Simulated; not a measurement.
# Zn2S2O8, PBE: a self-consistent calculation at fixed positions

Program: an electronic-structure code (development build), plane waves with its own PAW datasets. The cell is a known structure type with other elements put in, then strained and with its atoms displaced. It was generated, and needn't be a real material.

## Input

Lengths are in Å, energies in eV and positions fractional. Keys for the starting density, mixing and convergence are left out.

```yaml
crystal:
  lattice:
    - [2.584387, 3.758079, -0.001761]
    - [2.618622, -3.780556, -0.037908]
    - [0.049804, -0.029795, -6.79715]
  atoms:
    - { symbol: Zn, position: [0.009138, 0.011416, 0.004543] }
    - { symbol: Zn, position: [0.999707, 0.994572, 0.503417] }
    - { symbol: S, position: [0.364809, 0.623648, 0.755887] }
    - { symbol: S, position: [0.617117, 0.360692, 0.257387] }
    - { symbol: O, position: [0.24577, 0.724233, 0.942863] }
    - { symbol: O, position: [0.770654, 0.257717, 0.435534] }
    - { symbol: O, position: [0.755906, 0.264621, 0.065345] }
    - { symbol: O, position: [0.256925, 0.734309, 0.55633] }
    - { symbol: O, position: [0.735242, 0.781191, 0.764643] }
    - { symbol: O, position: [0.273744, 0.222073, 0.253375] }
    - { symbol: O, position: [0.776904, 0.707654, 0.240782] }
    - { symbol: O, position: [0.208349, 0.264772, 0.741227] }
kpoints:
  mp_grid: { grid: [4, 4, 3], shift: [0.0, 0.5, 0.0] }
magnetization:
  spin_polarized: false
scf:
  occupations: { method: fermi_dirac }
  lower_state_search: "off"
hamiltonian:
  pseudopotentials: { kind: paw }
  xc: pbe
basis:
  ecutwfc: 420
```

## Result

- Free energy: -12976.5686 eV per cell, -1081.3807 eV per atom (its zero depends on the PAW datasets)
- Energy extrapolated to zero smearing: -12976.5686 eV per cell
- Valence electrons: 84
- k-points at the start of the run: 24
- Spin: not polarised

Electrons near each atom are the smooth valence density's integral over a sphere (radii in Å: Zn 1.40, S 1.32, O 0.95). The spheres may overlap, only waves up to 11 Å⁻¹ are summed, and the values aren't ionic charges.

| Atom | Electrons |
|---|---|
| Zn 1 | 11.50 |
| Zn 2 | 11.57 |
| S 3 | 8.64 |
| S 4 | 9.27 |
| O 5 | 5.88 |
| O 6 | 5.88 |
| O 7 | 5.85 |
| O 8 | 5.82 |
| O 9 | 5.82 |
| O 10 | 5.97 |
| O 11 | 5.92 |
| O 12 | 5.87 |

Long-wave Fourier components of the smooth valence density, as its integral over the cell times exp(-iG·r), in electrons:

| h k l | d, Å | Re | Im |
|---|---|---|---|
| 0 0 1 | 6.796 | 0.37 | -0.64 |
| 0 1 0 | 4.299 | 12.5 | -0.85 |
| 1 0 0 | 4.264 | 16.1 | -0.58 |
| 1 -1 0 | 3.769 | 16.7 | 0.82 |
| 0 1 1 | 3.662 | -12.2 | 0.76 |
| 1 0 1 | 3.624 | 11.2 | 0.99 |
| 0 1 -1 | 3.605 | 11.1 | -0.24 |
| 1 0 -1 | 3.601 | -11.5 | -0.07 |
| 0 0 2 | 3.398 | 7.25 | -0.46 |
| 1 -1 -1 | 3.309 | 12.2 | -0.60 |
| 1 -1 1 | 3.284 | -11.5 | 0.49 |
| 0 1 2 | 2.689 | 16.4 | -0.12 |
| 1 0 2 | 2.667 | 17.3 | -1.74 |
| 1 0 -2 | 2.648 | 18.2 | -0.11 |

This state isn't known to be the ground state.
